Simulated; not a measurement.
# Br3NLi6, PBE: a self-consistent calculation at fixed positions

Program: an electronic-structure code (development build), plane waves with its own PAW datasets. The cell is disordered. It was generated, and needn't be a real material.

## Input

Lengths are in Å, energies in eV and positions fractional. Keys for the starting density, mixing and convergence are left out.

```yaml
crystal:
  lattice:
    - [6.714187, 0.157446, 0.008678]
    - [0.281845, 5.355031, -0.284781]
    - [-0.028302, -0.740689, 5.721337]
  atoms:
    - { symbol: Br, position: [0.903011, 0.827862, 0.604954] }
    - { symbol: Br, position: [0.936842, 0.209663, 0.023383] }
    - { symbol: Br, position: [0.247022, 0.835328, 0.951773] }
    - { symbol: "N", position: [0.769717, 0.19867, 0.457931] }
    - { symbol: Li, position: [0.731624, 0.73929, 0.154201] }
    - { symbol: Li, position: [0.287695, 0.794854, 0.425663] }
    - { symbol: Li, position: [0.42719, 0.240502, 0.298748] }
    - { symbol: Li, position: [0.562947, 0.095931, 0.82705] }
    - { symbol: Li, position: [0.136689, 0.387569, 0.666836] }
    - { symbol: Li, position: [0.578377, 0.566449, 0.694208] }
kpoints:
  mp_grid: { grid: [3, 4, 3], shift: [0.0, 0.0, 0.5] }
magnetization:
  spin_polarized: false
scf:
  occupations: { method: fermi_dirac }
  lower_state_search: "off"
hamiltonian:
  pseudopotentials: { kind: paw }
  xc: pbe
basis:
  ecutwfc: 420
```

## Result

- Free energy: -9962.1367 eV per cell, -996.2137 eV per atom (its zero depends on the PAW datasets)
- Energy extrapolated to zero smearing: -9962.0484 eV per cell
- Valence electrons: 44
- k-points at the start of the run: 19
- Spin: not polarised

Electrons near each atom are the smooth valence density's integral over a sphere (radii in Å: Br 1.40, N 1.02, Li 1.40). The spheres may overlap, only waves up to 11 Å⁻¹ are summed, and the values aren't ionic charges.

| Atom | Electrons |
|---|---|
| Br 1 | 6.08 |
| Br 2 | 6.09 |
| Br 3 | 6.07 |
| N 4 | 4.31 |
| Li 5 | 2.33 |
| Li 6 | 2.46 |
| Li 7 | 2.47 |
| Li 8 | 2.48 |
| Li 9 | 2.44 |
| Li 10 | 2.54 |

Long-wave Fourier components of the smooth valence density, as its integral over the cell times exp(-iG·r), in electrons:

| h k l | d, Å | Re | Im |
|---|---|---|---|
| 1 0 0 | 6.697 | 4.86 | 3.73 |
| 0 0 1 | 5.674 | -0.73 | 4.08 |
| 0 1 0 | 5.266 | 6.38 | -0.07 |
| 1 0 1 | 4.344 | 1.72 | -3.07 |
| 1 0 -1 | 4.314 | 0.12 | -6.09 |
| 1 1 0 | 4.301 | 7.15 | 0.30 |
| 0 1 -1 | 4.263 | 5.27 | 0.45 |
| 1 -1 0 | 3.995 | -3.49 | 1.48 |
| 1 1 -1 | 3.691 | 1.42 | -7.26 |
| 0 1 1 | 3.553 | -0.63 | -0.43 |
| 1 -1 1 | 3.509 | -2.06 | 1.96 |
| 2 0 0 | 3.348 | -3.55 | 3.69 |
| 1 1 1 | 3.213 | -1.54 | -6.46 |
| 1 -1 -1 | 3.068 | -0.61 | 0.39 |

This state isn't known to be the ground state.
